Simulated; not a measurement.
# Br3I6N3Li18, PBE: a self-consistent calculation at fixed positions

Program: an electronic-structure code (development build), plane waves with its own PAW datasets. The cell is a slab in vacuum. It was generated, and needn't be a real material.

## Input

Lengths are in Å, energies in eV and positions fractional. Keys for the starting density, mixing and convergence are left out.

```yaml
crystal:
  lattice:
    - [6.287335, 0.0, 0.0]
    - [3.3122, 5.722797, 0.0]
    - [0.0, 0.0, 31.75652778]
  atoms:
    - { symbol: Br, position: [0.243957, 0.15064, 0.34816697] }
    - { symbol: Br, position: [0.669744, 0.377801, 0.51260037] }
    - { symbol: Br, position: [0.075215, 0.644876, 0.67955537] }
    - { symbol: I, position: [0.894565, 0.827308, 0.30815594] }
    - { symbol: I, position: [0.318704, 0.064665, 0.47398326] }
    - { symbol: I, position: [0.770641, 0.312616, 0.63923387] }
    - { symbol: I, position: [0.596827, 0.448409, 0.38584703] }
    - { symbol: I, position: [0.024931, 0.677439, 0.55423617] }
    - { symbol: I, position: [0.449443, 0.956219, 0.72363233] }
    - { symbol: "N", position: [0.53933, 0.506035, 0.26766151] }
    - { symbol: "N", position: [0.96076, 0.777589, 0.42789223] }
    - { symbol: "N", position: [0.387809, 0.0157, 0.59587116] }
    - { symbol: Li, position: [0.057642, 0.908181, 0.39632917] }
    - { symbol: Li, position: [0.491489, 0.151082, 0.56696081] }
    - { symbol: Li, position: [0.900435, 0.393751, 0.7323385] }
    - { symbol: Li, position: [0.705782, 0.893024, 0.40281617] }
    - { symbol: Li, position: [0.110359, 0.158527, 0.56547117] }
    - { symbol: Li, position: [0.521431, 0.399457, 0.73146096] }
    - { symbol: Li, position: [0.420316, 0.390894, 0.29560906] }
    - { symbol: Li, position: [0.878077, 0.609977, 0.45914562] }
    - { symbol: Li, position: [0.282088, 0.867999, 0.62913941] }
    - { symbol: Li, position: [0.818057, 0.356463, 0.29528491] }
    - { symbol: Li, position: [0.232036, 0.622156, 0.46314077] }
    - { symbol: Li, position: [0.642335, 0.87441, 0.62822488] }
    - { symbol: Li, position: [0.42777, 0.750093, 0.29808964] }
    - { symbol: Li, position: [0.845015, 0.991904, 0.4627941] }
    - { symbol: Li, position: [0.289532, 0.23636, 0.62304172] }
    - { symbol: Li, position: [0.072678, 0.547084, 0.40408541] }
    - { symbol: Li, position: [0.509548, 0.773754, 0.56829922] }
    - { symbol: Li, position: [0.884258, 0.055243, 0.72958605] }
kpoints:
  mp_grid: { grid: [4, 3, 1], shift: [0.0, 0.5, 0.0] }
magnetization:
  spin_polarized: false
scf:
  occupations: { method: fermi_dirac, width: 0.0108 }
  lower_state_search: "off"
hamiltonian:
  pseudopotentials: { kind: paw }
  xc: pbe
efield:
  axis: 3
  dipole_correction: true
  amplitude: -0.293
basis:
  ecutwfc: 420
```

## Result

- Free energy: -58278.1181 eV per cell, -1942.6039 eV per atom (its zero depends on the PAW datasets)
- Energy extrapolated to zero smearing: -58278.1048 eV per cell
- Valence electrons: 192
- k-points at the start of the run: 7
- Spin: not polarised

Electrons near each atom are the smooth valence density's integral over a sphere (radii in Å: Br 1.40, I 1.40, N 1.02, Li 1.40). The spheres may overlap, only waves up to 11 Å⁻¹ are summed, and the values aren't ionic charges.

| Atom | Electrons |
|---|---|
| Br 1 | 6.09 |
| Br 2 | 6.10 |
| Br 3 | 6.09 |
| I 4 | 15.09 |
| I 5 | 15.12 |
| I 6 | 15.11 |
| I 7 | 15.11 |
| I 8 | 15.12 |
| I 9 | 15.09 |
| N 10 | 4.65 |
| N 11 | 5.24 |
| N 12 | 5.21 |
| Li 13 | 3.74 |
| Li 14 | 3.77 |
| Li 15 | 2.50 |
| Li 16 | 3.86 |
| Li 17 | 3.23 |
| Li 18 | 2.50 |
| Li 19 | 3.73 |
| Li 20 | 3.40 |
| Li 21 | 3.27 |
| Li 22 | 3.17 |
| Li 23 | 3.09 |
| Li 24 | 3.44 |
| Li 25 | 3.35 |
| Li 26 | 3.70 |
| Li 27 | 4.18 |
| Li 28 | 4.26 |
| Li 29 | 3.74 |
| Li 30 | 2.53 |

Long-wave Fourier components of the smooth valence density, as its integral over the cell times exp(-iG·r), in electrons:

| h k l | d, Å | Re | Im |
|---|---|---|---|
| 0 0 1 | 31.756 | -122 | 5.55 |
| 0 0 2 | 15.878 | 0.44 | 0.95 |
| 0 0 3 | 10.585 | 39.3 | -5.79 |
| 0 0 4 | 7.939 | -1.20 | -2.16 |
| 0 0 5 | 6.351 | -17.8 | 6.55 |
| 0 1 0 | 5.723 | 7.45 | 8.19 |
| 0 1 1 | 5.632 | 7.97 | 9.96 |
| 0 1 -1 | 5.632 | -14.0 | -17.8 |
| 1 1 0 | 5.579 | -2.89 | 1.03 |
| 1 1 1 | 5.494 | 20.3 | -16.8 |
| 1 1 -1 | 5.494 | -12.4 | 11.3 |
| 1 0 0 | 5.442 | -5.63 | 8.39 |
| 0 1 2 | 5.384 | -10.1 | -6.74 |
| 0 1 -2 | 5.384 | 6.91 | 3.19 |

This state isn't known to be the ground state.
